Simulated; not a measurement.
# Al2HgSe4, a composed functional: a self-consistent calculation at fixed positions

Program: an electronic-structure code (development build), plane waves with its own PAW datasets. The cell is strained, with displaced atoms. It was generated, and needn't be a real material.

## Input

Lengths are in Å, energies in eV and positions fractional. Keys for the starting density, mixing and convergence are left out.

```yaml
crystal:
  lattice:
    - [0.047253, 5.77698, 0.160485]
    - [5.647415, 0.047253, -0.076811]
    - [2.919597, 2.761135, -5.345957]
  atoms:
    - { symbol: Al, position: [0.748703, 0.266803, 0.499339] }
    - { symbol: Hg, position: [0.992741, 0.053403, 0.933541] }
    - { symbol: Se, position: [0.377669, 0.430946, 0.742862] }
    - { symbol: Se, position: [0.593203, 0.142674, 0.314802] }
    - { symbol: Se, position: [0.847085, 0.838453, 0.756433] }
    - { symbol: Se, position: [0.089692, 0.580583, 0.330009] }
    - { symbol: Al, position: [0.528706, 0.500353, 0.956484] }
kpoints:
  mp_grid: { grid: [4, 4, 4], shift: [0.0, 0.0, 0.5] }
magnetization:
  spin_polarized: false
scf:
  occupations: { method: fermi_dirac }
  lower_state_search: "off"
hamiltonian:
  pseudopotentials: { kind: paw }
  xc: { exchange: r2scan, correlation: pbe }
basis:
  ecutwfc: 500
```

## Result

- Free energy: -36820.9468 eV per cell, -5260.1353 eV per atom (its zero depends on the PAW datasets)
- Energy extrapolated to zero smearing: -36820.9468 eV per cell
- Valence electrons: 90
- k-points at the start of the run: 32
- Spin: not polarised

Electrons near each atom are the smooth valence density's integral over a sphere (radii in Å: Al 1.40, Hg 1.40, Se 1.40). The spheres may overlap, only waves up to 11 Å⁻¹ are summed, and the values aren't ionic charges.

| Atom | Electrons |
|---|---|
| Al 1 | 2.60 |
| Hg 2 | 18.58 |
| Se 3 | 15.30 |
| Se 4 | 15.27 |
| Se 5 | 15.39 |
| Se 6 | 15.14 |
| Al 7 | 2.52 |

Long-wave Fourier components of the smooth valence density, as its integral over the cell times exp(-iG·r), in electrons:

| h k l | d, Å | Re | Im |
|---|---|---|---|
| 0 0 1 | 5.380 | 2.92 | 9.91 |
| 1 0 0 | 5.208 | 13.4 | 4.60 |
| 0 1 1 | 5.057 | 8.53 | 1.72 |
| 1 0 1 | 4.970 | 11.8 | 5.43 |
| 0 1 0 | 4.943 | 5.21 | -5.06 |
| 1 1 1 | 4.071 | 15.9 | -2.37 |
| 1 -1 0 | 4.000 | 13.7 | 5.60 |
| 1 -1 -1 | 3.304 | 30.5 | -42.7 |
| 1 1 0 | 3.277 | 6.97 | 39.0 |
| 1 1 2 | 3.216 | -0.34 | -33.4 |
| 1 0 -1 | 3.126 | 12.1 | -2.31 |
| 1 -1 1 | 3.124 | 14.0 | 51.7 |
| 0 1 2 | 3.066 | 16.0 | 1.94 |
| 0 1 -1 | 2.990 | 19.2 | -4.58 |

This state isn't known to be the ground state.
